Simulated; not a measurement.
# Cr3Si6, a composed functional: a self-consistent calculation at fixed positions

Program: an electronic-structure code (development build), plane waves with its own PAW datasets. The cell matches entry 1010033 of the Crystallography Open Database, at 1.038 times its volume per atom.

## Input

Lengths are in Å, energies in eV and positions fractional. Keys for the starting density, mixing and convergence are left out.

```yaml
crystal:
  lattice:
    - [4.47716552, 0.0, 0.0]
    - [-2.23858276, 3.87733469, 0.0]
    - [0.0, 0.0, 6.43023027]
  atoms:
    - { symbol: Cr, position: [0.5, 0.5, 0.8333] }
    - { symbol: Cr, position: [0.0, 0.5, 0.16663] }
    - { symbol: Cr, position: [0.5, 0.0, 0.49997] }
    - { symbol: Si, position: [0.1667, 0.8333, 0.8333] }
    - { symbol: Si, position: [0.3334, 0.1667, 0.16663] }
    - { symbol: Si, position: [0.1667, 0.3334, 0.49997] }
    - { symbol: Si, position: [0.8333, 0.1667, 0.8333] }
    - { symbol: Si, position: [0.6666, 0.8333, 0.16663] }
    - { symbol: Si, position: [0.8333, 0.6666, 0.49997] }
kpoints:
  mp_grid: { grid: [5, 5, 3], shift: [0.0, 0.0, 0.5] }
magnetization:
  spin_polarized: false
scf:
  occupations: { method: fermi_dirac }
hamiltonian:
  pseudopotentials: { kind: paw }
  xc: { exchange: r2scan, correlation: pbe }
basis:
  ecutwfc: 500
```

## Result

- Free energy: -13982.9826 eV per cell, -1553.6647 eV per atom (its zero depends on the PAW datasets)
- Energy extrapolated to zero smearing: -13982.9760 eV per cell
- Valence electrons: 66
- k-points at the start of the run: 10
- Spin: not polarised

Electrons near each atom are the smooth valence density's integral over a sphere (radii in Å: Cr 1.40, Si 1.40). The spheres may overlap, only waves up to 11 Å⁻¹ are summed, and the values aren't ionic charges.

| Atom | Electrons |
|---|---|
| Cr 1 | 13.86 |
| Cr 2 | 13.86 |
| Cr 3 | 13.86 |
| Si 4 | 3.80 |
| Si 5 | 3.80 |
| Si 6 | 3.80 |
| Si 7 | 3.80 |
| Si 8 | 3.80 |
| Si 9 | 3.80 |

Long-wave Fourier components of the smooth valence density, as its integral over the cell times exp(-iG·r), in electrons:

| h k l | d, Å | Re | Im |
|---|---|---|---|
| 0 1 0 | 3.877 | -9.01 | 0.00 |
| 1 0 0 | 3.877 | -9.01 | 0.00 |
| 1 -1 0 | 3.877 | -9.01 | 0.00 |
| 0 1 1 | 3.320 | -17.4 | 0.00 |
| 0 1 -1 | 3.320 | -17.4 | 0.00 |
| 1 0 1 | 3.320 | 8.70 | -15.1 |
| 1 0 -1 | 3.320 | 8.70 | 15.1 |
| 1 -1 1 | 3.320 | 8.69 | 15.1 |
| 1 -1 -1 | 3.320 | 8.69 | -15.1 |
| 0 1 2 | 2.475 | 15.3 | 0.01 |
| 0 1 -2 | 2.475 | 15.3 | -0.01 |
| 1 0 2 | 2.475 | -7.64 | -13.2 |
| 1 0 -2 | 2.475 | -7.64 | 13.2 |
| 1 -1 2 | 2.475 | -7.64 | 13.2 |

This state isn't known to be the ground state.
